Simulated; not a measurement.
# Mg6Ir2I, BLYP: a self-consistent calculation at fixed positions

Program: an electronic-structure code (development build), plane waves with its own PAW datasets. The cell is a crystal's, with a point defect. It was generated, and needn't be a real material.

## Input

Lengths are in Å, energies in eV and positions fractional. Keys for the starting density, mixing and convergence are left out.

```yaml
crystal:
  lattice:
    - [4.949985, -0.035449, -0.029677]
    - [-2.505692, 4.297365, 0.042716]
    - [-0.053684, 0.058231, 8.790142]
  atoms:
    - { symbol: Mg, position: [0.338455, 0.679332, 0.587415] }
    - { symbol: Mg, position: [0.6261, 0.315653, 0.087345] }
    - { symbol: Mg, position: [0.324271, 0.654803, 0.907621] }
    - { symbol: Mg, position: [0.670619, 0.333678, 0.424123] }
    - { symbol: Mg, position: [0.00995, 0.999519, 0.245283] }
    - { symbol: Mg, position: [0.98033, 0.997386, 0.742364] }
    - { symbol: Ir, position: [0.33341, 0.657643, 0.257451] }
    - { symbol: Ir, position: [0.686383, 0.328775, 0.761745] }
    - { symbol: I, position: [0.890969, 0.874004, 0.488223] }
kpoints:
  mp_grid: { grid: [4, 4, 2], shift: [0.0, 0.0, 0.0] }
magnetization:
  spin_polarized: false
scf:
  occupations: { method: fermi_dirac }
  lower_state_search: "off"
hamiltonian:
  pseudopotentials: { kind: paw }
  xc: blyp
basis:
  ecutwfc: 420
```

## Result

- Free energy: -43010.0909 eV per cell, -4778.8990 eV per atom (its zero depends on the PAW datasets)
- Energy extrapolated to zero smearing: -43010.0246 eV per cell
- Valence electrons: 111
- k-points at the start of the run: 20
- Spin: not polarised

Electrons near each atom are the smooth valence density's integral over a sphere (radii in Å: Mg 1.40, Ir 1.40, I 1.40). The spheres may overlap, only waves up to 11 Å⁻¹ are summed, and the values aren't ionic charges.

| Atom | Electrons |
|---|---|
| Mg 1 | 9.08 |
| Mg 2 | 8.84 |
| Mg 3 | 8.84 |
| Mg 4 | 9.14 |
| Mg 5 | 9.41 |
| Mg 6 | 9.32 |
| Ir 7 | 15.81 |
| Ir 8 | 15.82 |
| I 9 | 15.59 |

Long-wave Fourier components of the smooth valence density, as its integral over the cell times exp(-iG·r), in electrons:

| h k l | d, Å | Re | Im |
|---|---|---|---|
| 0 0 1 | 8.789 | -15.9 | -0.34 |
| 0 0 2 | 4.395 | -14.5 | 3.44 |
| 1 -1 0 | 4.311 | -0.76 | -0.07 |
| 0 1 0 | 4.279 | -3.53 | 8.24 |
| 1 0 0 | 4.258 | -3.05 | 8.04 |
| 1 -1 -1 | 3.897 | -16.0 | 3.89 |
| 0 1 1 | 3.867 | -1.32 | -11.0 |
| 1 -1 1 | 3.845 | -5.95 | -4.16 |
| 1 0 -1 | 3.838 | -0.93 | -8.99 |
| 0 1 -1 | 3.828 | -16.2 | -10.1 |
| 1 0 1 | 3.826 | -19.7 | -6.71 |
| 1 -1 -2 | 3.104 | 1.22 | -2.64 |
| 0 1 2 | 3.086 | -4.16 | 3.69 |
| 1 0 -2 | 3.064 | -3.02 | 5.09 |

This state isn't known to be the ground state.
